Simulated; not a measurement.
# AgW, r2SCAN0: a self-consistent calculation at fixed positions

Program: an electronic-structure code (development build), plane waves with its own PAW datasets. The cell is a known structure type with other elements put in, at an estimated volume. It was generated, and needn't be a real material.

## Input

Lengths are in Å, energies in eV and positions fractional. Keys for the starting density, mixing and convergence are left out.

```yaml
crystal:
  lattice:
    - [0.0, 2.536083, 2.536083]
    - [2.536083, 0.0, 2.536083]
    - [2.536083, 2.536083, 0.0]
  atoms:
    - { symbol: Ag, position: [0.5, 0.5, 0.5] }
    - { symbol: W, position: [0.0, 0.0, 0.0], spin: 1.0 }
kpoints:
  mp_grid: { grid: [4, 4, 4], shift: [0, 0, 0] }
magnetization:
  spin_polarized: true
scf:
  occupations: { method: fermi_dirac }
hamiltonian:
  pseudopotentials: { kind: paw }
  xc: r2scan0
basis:
  ecutwfc: 500
```

## Result

The hybrid ran on the mesh above. Its free energy and density were then corrected to a 6×6×6 mesh, by adding the change that an r2SCAN run showed between the two meshes.

- Free energy: -17991.2810 eV per cell, -8995.6405 eV per atom (its zero depends on the PAW datasets)
- Valence electrons: 33
- Spin: collinear
- Total spin moment of the cell: about -0.1 μB

Electrons near each atom are the smooth valence density's integral over a sphere (radii in Å: Ag 1.40, W 1.40). The spheres may overlap, only waves up to 11 Å⁻¹ are summed, and the values aren't ionic charges. The spin moments are the program's own, from other spheres that don't overlap.

| Atom | Electrons | Spin moment, μB |
|---|---|---|
| Ag 1 | 18.94 | -0.03 |
| W 2 | 12.38 | -0.10 |

Long-wave Fourier components of the smooth valence density, as its integral over the cell times exp(-iG·r), in electrons:

| h k l | d, Å | Re | Im |
|---|---|---|---|
| 0 0 1 | 2.928 | -5.36 | 0.00 |
| 0 1 0 | 2.928 | -5.36 | 0.00 |
| 1 0 0 | 2.928 | -5.36 | 0.00 |
| 1 1 1 | 2.928 | -5.35 | 0.00 |
| 0 1 1 | 2.536 | 16.7 | 0.00 |
| 1 0 1 | 2.536 | 16.7 | 0.00 |
| 1 1 0 | 2.536 | 16.7 | 0.00 |
| 0 1 -1 | 1.793 | 10.1 | 0.00 |
| 1 0 -1 | 1.793 | 10.1 | 0.00 |
| 1 1 2 | 1.793 | 10.1 | 0.00 |
| 1 2 1 | 1.793 | 10.1 | 0.00 |
| 1 -1 0 | 1.793 | 10.1 | 0.00 |
| 2 1 1 | 1.793 | 10.1 | 0.00 |
| 0 1 2 | 1.529 | -3.18 | 0.00 |

This state isn't known to be the ground state.
